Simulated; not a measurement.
# HoRh3B, PBE: a self-consistent calculation at fixed positions

Program: an electronic-structure code (development build), plane waves with its own PAW datasets. The cell matches entry 1511183 of the Crystallography Open Database, at 0.996 times its volume per atom.

## Input

Lengths are in Å, energies in eV and positions fractional. Keys for the starting density, mixing and convergence are left out.

```yaml
crystal:
  lattice:
    - [4.144805, 0.0, 0.0]
    - [0.0, 4.144805, 0.0]
    - [0.0, 0.0, 4.144805]
  atoms:
    - { symbol: Ho, position: [0.0, 0.0, 0.0] }
    - { symbol: Rh, position: [0.0, 0.5, 0.5] }
    - { symbol: Rh, position: [0.5, 0.0, 0.5] }
    - { symbol: Rh, position: [0.5, 0.5, 0.0] }
    - { symbol: B, position: [0.5, 0.5, 0.5] }
kpoints:
  mp_grid: { grid: [4, 4, 4], shift: [0.0, 0.0, 0.0] }
magnetization:
  spin_polarized: false
scf:
  occupations: { method: fermi_dirac }
  lower_state_search: "off"
hamiltonian:
  pseudopotentials: { kind: paw }
  xc: pbe
basis:
  ecutwfc: 420
```

## Result

- Free energy: -30684.6410 eV per cell, -6136.9282 eV per atom (its zero depends on the PAW datasets)
- Energy extrapolated to zero smearing: -30684.2317 eV per cell
- Valence electrons: 75
- k-points at the start of the run: 10
- Spin: not polarised

Electrons near each atom are the smooth valence density's integral over a sphere (radii in Å: Ho 1.40, Rh 1.40, B 1.15). The spheres may overlap, only waves up to 11 Å⁻¹ are summed, and the values aren't ionic charges.

| Atom | Electrons |
|---|---|
| Ho 1 | 19.09 |
| Rh 2 | 16.53 |
| Rh 3 | 16.53 |
| Rh 4 | 16.53 |
| B 5 | 3.53 |

Long-wave Fourier components of the smooth valence density, as its integral over the cell times exp(-iG·r), in electrons:

| h k l | d, Å | Re | Im |
|---|---|---|---|
| 0 0 1 | 4.145 | 1.09 | 0.00 |
| 0 1 0 | 4.145 | 1.09 | 0.00 |
| 1 0 0 | 4.145 | 1.09 | 0.00 |
| 0 1 1 | 2.931 | 4.13 | 0.00 |
| 0 1 -1 | 2.931 | 4.13 | 0.00 |
| 1 0 1 | 2.931 | 4.13 | 0.00 |
| 1 0 -1 | 2.931 | 4.13 | 0.00 |
| 1 1 0 | 2.931 | 4.13 | 0.00 |
| 1 -1 0 | 2.931 | 4.13 | 0.00 |
| 1 1 1 | 2.393 | 35.9 | 0.00 |
| 1 1 -1 | 2.393 | 35.9 | 0.00 |
| 1 -1 1 | 2.393 | 35.9 | 0.00 |
| 1 -1 -1 | 2.393 | 35.9 | 0.00 |
| 0 0 2 | 2.072 | 31.4 | 0.00 |

This state isn't known to be the ground state.
